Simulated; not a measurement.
# S4Hg2CrTa, a composed functional +U: a self-consistent calculation at fixed positions

Program: an electronic-structure code (development build), plane waves with its own PAW datasets. The cell is a crystal's, with a point defect. It was generated, and needn't be a real material.

## Input

Lengths are in Å, energies in eV and positions fractional. Keys for the starting density, mixing and convergence are left out.

```yaml
crystal:
  lattice:
    - [-3.74709, 3.732402, 3.69955]
    - [3.741733, -3.710356, 3.672147]
    - [3.726342, 3.689608, -3.677504]
  atoms:
    - { symbol: S, position: [0.37455, 0.359375, 0.357831] }
    - { symbol: S, position: [0.653557, 0.961368, 0.977465] }
    - { symbol: S, position: [0.031884, 0.016937, 0.663026] }
    - { symbol: S, position: [0.008347, 0.635169, 0.984662] }
    - { symbol: Hg, position: [0.999281, 0.496807, 0.463366] }
    - { symbol: Hg, position: [0.513656, 0.995211, 0.478361] }
    - { symbol: Cr, position: [0.492963, 0.50854, 0.998081] }
    - { symbol: Ta, position: [0.99864, 0.999364, 0.970919] }
kpoints:
  mp_grid: { grid: [4, 4, 4], shift: [0.0, 0.5, 0.0] }
magnetization:
  spin_polarized: false
scf:
  occupations: { method: fermi_dirac, width: 0.0997 }
  lower_state_search: "off"
hamiltonian:
  pseudopotentials: { kind: paw }
  xc: { exchange: { pbe: 0.73, b88: 0.27 }, correlation: vwn5 }
  hubbard:
    projectors: all-electron-ortho-atomic
    sites: [{ species: Cr, l: d, u_eff: 3.1 }]
basis:
  ecutwfc: 420
```

## Result

- Free energy: -44950.6378 eV per cell, -5618.8297 eV per atom (its zero depends on the PAW datasets)
- Energy extrapolated to zero smearing: -44950.5657 eV per cell
- Valence electrons: 91
- k-points at the start of the run: 32
- Spin: not polarised

Electrons near each atom are the smooth valence density's integral over a sphere (radii in Å: S 1.32, Hg 1.40, Cr 1.40, Ta 1.40). The spheres may overlap, only waves up to 11 Å⁻¹ are summed, and the values aren't ionic charges.

| Atom | Electrons |
|---|---|
| S 1 | 5.27 |
| S 2 | 5.50 |
| S 3 | 5.61 |
| S 4 | 5.28 |
| Hg 5 | 18.48 |
| Hg 6 | 18.48 |
| Cr 7 | 12.48 |
| Ta 8 | 11.68 |

Eigenvalues of the Hubbard occupation matrices (for one spin):

- Cr 7 3d: 0.06 0.13 0.16 0.98 0.99

Long-wave Fourier components of the smooth valence density, as its integral over the cell times exp(-iG·r), in electrons:

| h k l | d, Å | Re | Im |
|---|---|---|---|
| 1 -1 0 | 5.279 | -7.65 | 3.56 |
| 1 0 -1 | 5.250 | 2.07 | -2.51 |
| 0 0 1 | 5.250 | -7.70 | -2.77 |
| 1 0 0 | 5.246 | 1.56 | 0.45 |
| 0 1 0 | 5.242 | 1.33 | 1.39 |
| 0 1 -1 | 5.215 | 1.54 | -2.23 |
| 1 -1 -1 | 3.734 | 39.1 | -6.46 |
| 1 -1 1 | 3.711 | 39.1 | 7.00 |
| 1 1 -1 | 3.686 | 37.2 | -6.40 |
| 2 -1 -1 | 3.049 | -5.85 | -7.28 |
| 2 -1 0 | 3.042 | -5.93 | -10.4 |
| 1 -2 0 | 3.040 | -1.74 | 7.81 |
| 0 1 1 | 3.035 | -4.19 | 10.8 |
| 1 0 -2 | 3.032 | -4.15 | 3.22 |

A later search on this cell and these settings reached a state 1.2 meV per atom lower, so the state above isn't the ground state.
